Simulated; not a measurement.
# Ca3As2Se8, a composed functional: a self-consistent calculation at fixed positions

Program: an electronic-structure code (development build), plane waves with its own PAW datasets. The cell is a known structure type with other elements put in, at an estimated volume. It was generated, and needn't be a real material.

## Input

Lengths are in Å, energies in eV and positions fractional. Keys for the starting density, mixing and convergence are left out.

```yaml
crystal:
  lattice:
    - [6.406781, 0.0, 0.0]
    - [-3.20339, 5.548438, 0.0]
    - [-3.20339, 1.849479, 7.597883]
  atoms:
    - { symbol: Ca, position: [0.0, 0.0, 0.0] }
    - { symbol: Ca, position: [0.2036, 0.7964, 0.6108] }
    - { symbol: Ca, position: [0.7964, 0.2036, 0.3892] }
    - { symbol: As, position: [0.4052, 0.5948, 0.2156] }
    - { symbol: As, position: [0.5948, 0.4052, 0.7844] }
    - { symbol: Se, position: [0.3235, 0.6765, 0.9705] }
    - { symbol: Se, position: [0.6765, 0.3235, 0.0295] }
    - { symbol: Se, position: [0.2736, 0.7264, 0.2981] }
    - { symbol: Se, position: [0.2736, 0.2491, 0.2981] }
    - { symbol: Se, position: [0.7509, 0.7264, 0.2981] }
    - { symbol: Se, position: [0.7264, 0.2736, 0.7019] }
    - { symbol: Se, position: [0.2491, 0.2736, 0.7019] }
    - { symbol: Se, position: [0.7264, 0.7509, 0.7019] }
kpoints:
  mp_grid: { grid: [4, 4, 3], shift: [0.5, 0.5, 0.5] }
magnetization:
  spin_polarized: false
scf:
  occupations: { method: fermi_dirac }
  lower_state_search: "off"
hamiltonian:
  pseudopotentials: { kind: paw }
  xc:
    exchange: { pbe: { weight: 1.0, kappa: 0.759, mu: 0.2513 } }
    correlation: lyp
basis:
  ecutwfc: 420
```

## Result

- Free energy: -59073.9907 eV per cell, -4544.1531 eV per atom (its zero depends on the PAW datasets)
- Energy extrapolated to zero smearing: -59073.9906 eV per cell
- Valence electrons: 188
- k-points at the start of the run: 16
- Spin: not polarised

Electrons near each atom are the smooth valence density's integral over a sphere (radii in Å: Ca 1.40, As 1.40, Se 1.40). The spheres may overlap, only waves up to 11 Å⁻¹ are summed, and the values aren't ionic charges.

| Atom | Electrons |
|---|---|
| Ca 1 | 8.43 |
| Ca 2 | 8.40 |
| Ca 3 | 8.40 |
| As 4 | 17.63 |
| As 5 | 17.63 |
| Se 6 | 16.02 |
| Se 7 | 16.02 |
| Se 8 | 16.00 |
| Se 9 | 16.00 |
| Se 10 | 16.00 |
| Se 11 | 16.00 |
| Se 12 | 16.00 |
| Se 13 | 16.00 |

Long-wave Fourier components of the smooth valence density, as its integral over the cell times exp(-iG·r), in electrons:

| h k l | d, Å | Re | Im |
|---|---|---|---|
| 0 0 1 | 7.598 | 4.05 | 0.00 |
| 0 1 0 | 5.391 | -29.5 | 0.00 |
| 1 0 0 | 5.391 | -29.5 | 0.00 |
| 1 -1 -1 | 5.391 | -29.5 | 0.00 |
| 0 1 1 | 4.989 | 15.7 | 0.00 |
| 1 0 -1 | 4.989 | 15.7 | 0.00 |
| 1 -1 0 | 4.989 | 15.7 | 0.00 |
| 0 1 -1 | 3.975 | -33.1 | 0.00 |
| 1 0 1 | 3.975 | -33.1 | 0.00 |
| 1 -1 -2 | 3.975 | -33.1 | 0.00 |
| 0 0 2 | 3.799 | -50.0 | 0.00 |
| 1 -1 1 | 3.522 | 14.8 | 0.00 |
| 0 1 2 | 3.522 | 14.8 | 0.00 |
| 1 0 -2 | 3.522 | 14.8 | 0.00 |

This state isn't known to be the ground state.
